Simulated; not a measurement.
# Ge2O4, PBE: a self-consistent calculation at fixed positions

Program: an electronic-structure code (development build), plane waves with its own PAW datasets. The cell is a known structure type with other elements put in, then strained and with its atoms displaced. It was generated, and needn't be a real material.

## Input

Lengths are in Å, energies in eV and positions fractional. Keys for the starting density, mixing and convergence are left out.

```yaml
crystal:
  lattice:
    - [4.302774, -0.01239, -0.044485]
    - [-0.01239, 4.566952, -0.0082]
    - [-0.02994, -0.005519, 2.920758]
  atoms:
    - { symbol: Ge, position: [0.984263, 0.960756, 0.000592] }
    - { symbol: Ge, position: [0.473357, 0.481152, 0.497477] }
    - { symbol: O, position: [0.301445, 0.327425, 0.974823] }
    - { symbol: O, position: [0.196726, 0.800807, 0.526288] }
    - { symbol: O, position: [0.6769, 0.713621, 0.008345] }
    - { symbol: O, position: [0.8351, 0.223334, 0.564446] }
kpoints:
  mp_grid: { grid: [4, 4, 6], shift: [0.0, 0.0, 0.5] }
magnetization:
  spin_polarized: false
scf:
  occupations: { method: fermi_dirac, width: 0.0168 }
  lower_state_search: "off"
hamiltonian:
  pseudopotentials: { kind: paw }
  xc: pbe
basis:
  ecutwfc: 420
```

## Result

- Free energy: -10858.1994 eV per cell, -1809.6999 eV per atom (its zero depends on the PAW datasets)
- Energy extrapolated to zero smearing: -10858.1994 eV per cell
- Valence electrons: 52
- k-points at the start of the run: 48
- Spin: not polarised

Electrons near each atom are the smooth valence density's integral over a sphere (radii in Å: Ge 1.40, O 0.95). The spheres may overlap, only waves up to 11 Å⁻¹ are summed, and the values aren't ionic charges.

| Atom | Electrons |
|---|---|
| Ge 1 | 14.37 |
| Ge 2 | 14.47 |
| O 3 | 5.88 |
| O 4 | 5.83 |
| O 5 | 5.85 |
| O 6 | 5.75 |

Long-wave Fourier components of the smooth valence density, as the integral over the cell of the density times exp(-iG·r), in electrons:

| h k l | d, Å | Re | Im |
|---|---|---|---|
| 0 1 0 | 4.567 | -1.41 | 1.69 |
| 1 0 0 | 4.302 | 0.51 | -1.40 |
| 1 -1 0 | 3.140 | 21.0 | 1.04 |
| 1 1 0 | 3.123 | 20.4 | 4.85 |
| 0 0 1 | 2.920 | 0.40 | 2.77 |
| 0 1 -1 | 2.465 | 10.5 | 2.99 |
| 0 1 1 | 2.456 | 13.7 | 3.61 |
| 1 0 -1 | 2.440 | 10.7 | 1.67 |
| 1 0 1 | 2.393 | 10.6 | 3.55 |
| 0 2 0 | 2.283 | 3.54 | 8.08 |
| 1 -1 -1 | 2.152 | 12.0 | 1.08 |
| 1 1 -1 | 2.152 | -11.3 | 0.38 |
| 2 0 0 | 2.151 | 6.11 | 4.30 |
| 1 -1 1 | 2.125 | 10.8 | -1.42 |

This state isn't known to be the ground state.
